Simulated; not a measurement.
# Ba2O9Nb5, r2SCAN: a self-consistent calculation at fixed positions

Program: an electronic-structure code (development build), plane waves with its own PAW datasets. The cell matches entry 1521264 of the Crystallography Open Database, at 1.010 times its volume per atom.

## Input

Lengths are in Å, energies in eV and positions fractional. Keys for the starting density, mixing and convergence are left out.

```yaml
crystal:
  lattice:
    - [4.18548787, 0.0, 0.0]
    - [0.0, 4.18548787, 0.0]
    - [0.0, 0.0, 12.26846672]
  atoms:
    - { symbol: Ba, position: [0.0, 0.0, 0.1681] }
    - { symbol: Ba, position: [0.0, 0.0, 0.8319] }
    - { symbol: O, position: [0.5, 0.5, 0.1622] }
    - { symbol: O, position: [0.5, 0.5, 0.8378] }
    - { symbol: O, position: [0.0, 0.0, 0.5] }
    - { symbol: Nb, position: [0.0, 0.5, 0.5] }
    - { symbol: Nb, position: [0.5, 0.0, 0.5] }
    - { symbol: O, position: [0.5, 0.0, 0.0] }
    - { symbol: O, position: [0.0, 0.5, 0.0] }
    - { symbol: Nb, position: [0.5, 0.5, 0.0] }
    - { symbol: O, position: [0.5, 0.0, 0.3353] }
    - { symbol: O, position: [0.0, 0.5, 0.3353] }
    - { symbol: O, position: [0.5, 0.0, 0.6647] }
    - { symbol: O, position: [0.0, 0.5, 0.6647] }
    - { symbol: Nb, position: [0.5, 0.5, 0.3375] }
    - { symbol: Nb, position: [0.5, 0.5, 0.6625] }
kpoints:
  mp_grid: { grid: [4, 4, 2], shift: [0.0, 0.0, 0.5] }
magnetization:
  spin_polarized: false
scf:
  occupations: { method: methfessel_paxton, width: 0.2539 }
  lower_state_search: "off"
hamiltonian:
  pseudopotentials: { kind: paw }
  xc: r2scan
basis:
  ecutwfc: 500
```

## Result

- Free energy: -39885.6268 eV per cell, -2492.8517 eV per atom (its zero depends on the PAW datasets)
- Energy extrapolated to zero smearing: -39885.6224 eV per cell
- Valence electrons: 139
- k-points at the start of the run: 6
- Spin: not polarised

Electrons near each atom are the smooth valence density's integral over a sphere (radii in Å: Ba 1.40, O 0.95, Nb 1.40). The spheres may overlap, only waves up to 11 Å⁻¹ are summed, and the values aren't ionic charges.

| Atom | Electrons |
|---|---|
| Ba 1 | 7.37 |
| Ba 2 | 7.37 |
| O 3 | 5.75 |
| O 4 | 5.75 |
| O 5 | 5.87 |
| Nb 6 | 11.91 |
| Nb 7 | 11.91 |
| O 8 | 5.74 |
| O 9 | 5.74 |
| Nb 10 | 11.70 |
| O 11 | 5.82 |
| O 12 | 5.82 |
| O 13 | 5.82 |
| O 14 | 5.82 |
| Nb 15 | 11.67 |
| Nb 16 | 11.67 |

Long-wave Fourier components of the smooth valence density, as its integral over the cell times exp(-iG·r), in electrons:

| h k l | d, Å | Re | Im |
|---|---|---|---|
| 0 0 1 | 12.268 | -16.3 | 0.00 |
| 0 0 2 | 6.134 | 16.3 | 0.00 |
| 0 1 0 | 4.186 | -21.5 | 0.00 |
| 1 0 0 | 4.186 | -21.5 | 0.00 |
| 0 0 3 | 4.090 | 13.1 | 0.00 |
| 0 1 1 | 3.961 | -4.57 | 0.00 |
| 0 1 -1 | 3.961 | -4.57 | 0.00 |
| 1 0 1 | 3.961 | -4.57 | 0.00 |
| 1 0 -1 | 3.961 | -4.57 | 0.00 |
| 0 1 2 | 3.457 | 3.79 | 0.00 |
| 0 1 -2 | 3.457 | 3.79 | 0.00 |
| 1 0 2 | 3.457 | 3.79 | 0.00 |
| 1 0 -2 | 3.457 | 3.79 | 0.00 |
| 0 0 4 | 3.067 | 7.90 | 0.00 |

This state isn't known to be the ground state.
